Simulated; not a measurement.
# SrB4, a composed functional: a self-consistent calculation at fixed positions

Program: an electronic-structure code (development build), plane waves with its own PAW datasets. The cell is a known structure type with other elements put in, then strained and with its atoms displaced. It was generated, and needn't be a real material.

## Input

Lengths are in Å, energies in eV and positions fractional. Keys for the starting density, mixing and convergence are left out.

```yaml
crystal:
  lattice:
    - [-0.000748, 3.629933, 0.017949]
    - [3.635699, -0.000748, 0.01559]
    - [1.798602, 1.792864, -4.477109]
  atoms:
    - { symbol: Sr, position: [0.008891, 0.027004, 0.983641] }
    - { symbol: B, position: [0.355493, 0.352248, 0.262219] }
    - { symbol: B, position: [0.593384, 0.620982, 0.752109] }
    - { symbol: B, position: [0.780222, 0.271569, 0.483258] }
    - { symbol: B, position: [0.266837, 0.728877, 0.509708] }
kpoints:
  mp_grid: { grid: [5, 5, 4], shift: [0.0, 0.0, 0.0] }
magnetization:
  spin_polarized: false
scf:
  occupations: { method: fermi_dirac, width: 0.0176 }
  lower_state_search: "off"
hamiltonian:
  pseudopotentials: { kind: paw }
  xc: { exchange: r2scan, correlation: pbe }
basis:
  ecutwfc: 500
```

## Result

- Free energy: -4178.4164 eV per cell, -835.6833 eV per atom (its zero depends on the PAW datasets)
- Energy extrapolated to zero smearing: -4178.4160 eV per cell
- Valence electrons: 22
- k-points at the start of the run: 51
- Spin: not polarised

Electrons near each atom are the smooth valence density's integral over a sphere (radii in Å: Sr 1.40, B 1.15). The spheres may overlap, only waves up to 11 Å⁻¹ are summed, and the values aren't ionic charges.

| Atom | Electrons |
|---|---|
| Sr 1 | 8.27 |
| B 2 | 2.62 |
| B 3 | 2.61 |
| B 4 | 2.52 |
| B 5 | 2.53 |

Long-wave Fourier components of the smooth valence density, as its integral over the cell times exp(-iG·r), in electrons:

| h k l | d, Å | Re | Im |
|---|---|---|---|
| 0 0 1 | 4.494 | 2.54 | 0.63 |
| 0 1 0 | 3.380 | 2.69 | -1.10 |
| 1 0 0 | 3.377 | 3.08 | -0.71 |
| 0 1 1 | 3.360 | 3.06 | -0.45 |
| 1 0 1 | 3.354 | 3.30 | -0.02 |
| 1 -1 0 | 2.569 | 3.70 | 0.90 |
| 1 1 1 | 2.568 | 3.66 | 0.24 |
| 0 1 -1 | 2.322 | 4.56 | -0.69 |
| 1 0 -1 | 2.322 | 4.02 | -0.20 |
| 0 1 2 | 2.302 | 4.25 | 0.12 |
| 1 0 2 | 2.300 | 4.07 | 0.60 |
| 0 0 2 | 2.247 | 2.66 | 0.77 |
| 1 1 0 | 2.242 | 4.21 | -0.86 |
| 1 -1 -1 | 2.231 | 4.38 | -0.19 |

This state isn't known to be the ground state.
